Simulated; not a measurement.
# Cr2As2, PBE +U: a self-consistent calculation at fixed positions

Program: an electronic-structure code (development build), plane waves with its own PAW datasets. The cell is a known structure type with other elements put in, at an estimated volume. It was generated, and needn't be a real material.

## Input

Lengths are in Å, energies in eV and positions fractional. Keys for the starting density, mixing and convergence are left out.

```yaml
crystal:
  lattice:
    - [5.20817398, 2.60408699, 2.60408699]
    - [2.60408699, 5.20817398, 2.60408699]
    - [2.60408699, 2.60408699, 5.20817398]
  atoms:
    - { symbol: Cr, position: [0.0, 0.0, 0.0], spin: 3.0 }
    - { symbol: Cr, position: [0.5, 0.5, 0.5], spin: -3.0 }
    - { symbol: As, position: [0.25, 0.25, 0.25] }
    - { symbol: As, position: [0.75, 0.75, 0.75] }
kpoints:
  mp_grid: { grid: [6, 6, 6], shift: [0.5, 0.5, 0.5] }
magnetization:
  spin_polarized: true
scf:
  occupations: { method: fermi_dirac }
hamiltonian:
  pseudopotentials: { kind: paw }
  xc: pbe
  hubbard:
    projectors: all-electron-ortho-atomic
    sites: [{ species: Cr, l: d, u_eff: 4.39 }]
basis:
  ecutwfc: 420
```

## Result

- Free energy: -16463.0361 eV per cell, -4115.7590 eV per atom (its zero depends on the PAW datasets)
- Energy extrapolated to zero smearing: -16463.0094 eV per cell
- Valence electrons: 58
- k-points at the start of the run: 28
- Spin: collinear
- Total spin moment of the cell: about 0.0 μB

Electrons near each atom are the smooth valence density's integral over a sphere (radii in Å: Cr 1.40, As 1.40). The spheres may overlap, only waves up to 11 Å⁻¹ are summed, and the values aren't ionic charges. The spin moments are the program's own, from other spheres that don't overlap.

| Atom | Electrons | Spin moment, μB |
|---|---|---|
| Cr 1 | 13.16 | 3.61 |
| Cr 2 | 13.16 | -3.61 |
| As 3 | 14.24 | 0.00 |
| As 4 | 14.24 | 0.00 |

Long-wave Fourier components of the smooth valence density, as the integral over the cell of the density times exp(-iG·r), in electrons:

| h k l | d, Å | Re | Im |
|---|---|---|---|
| 0 1 1 | 3.007 | -1.41 | 0.00 |
| 1 0 1 | 3.007 | -1.41 | 0.00 |
| 1 1 0 | 3.007 | -1.41 | 0.00 |
| 2 2 2 | 3.007 | -1.38 | 0.00 |
| 2 1 1 | 2.604 | 35.1 | 0.00 |
| 1 1 2 | 2.604 | 35.1 | 0.00 |
| 1 2 1 | 2.604 | 35.1 | 0.00 |
| 3 2 3 | 1.841 | 25.3 | 0.00 |
| 1 0 -1 | 1.841 | 25.2 | 0.00 |
| 3 3 2 | 1.841 | 25.3 | 0.00 |
| 0 1 -1 | 1.841 | 25.2 | 0.00 |
| 1 -1 0 | 1.841 | 25.2 | 0.00 |
| 2 3 3 | 1.841 | 25.3 | 0.00 |
| 0 0 2 | 1.570 | -0.97 | 0.00 |

This state isn't known to be the ground state.
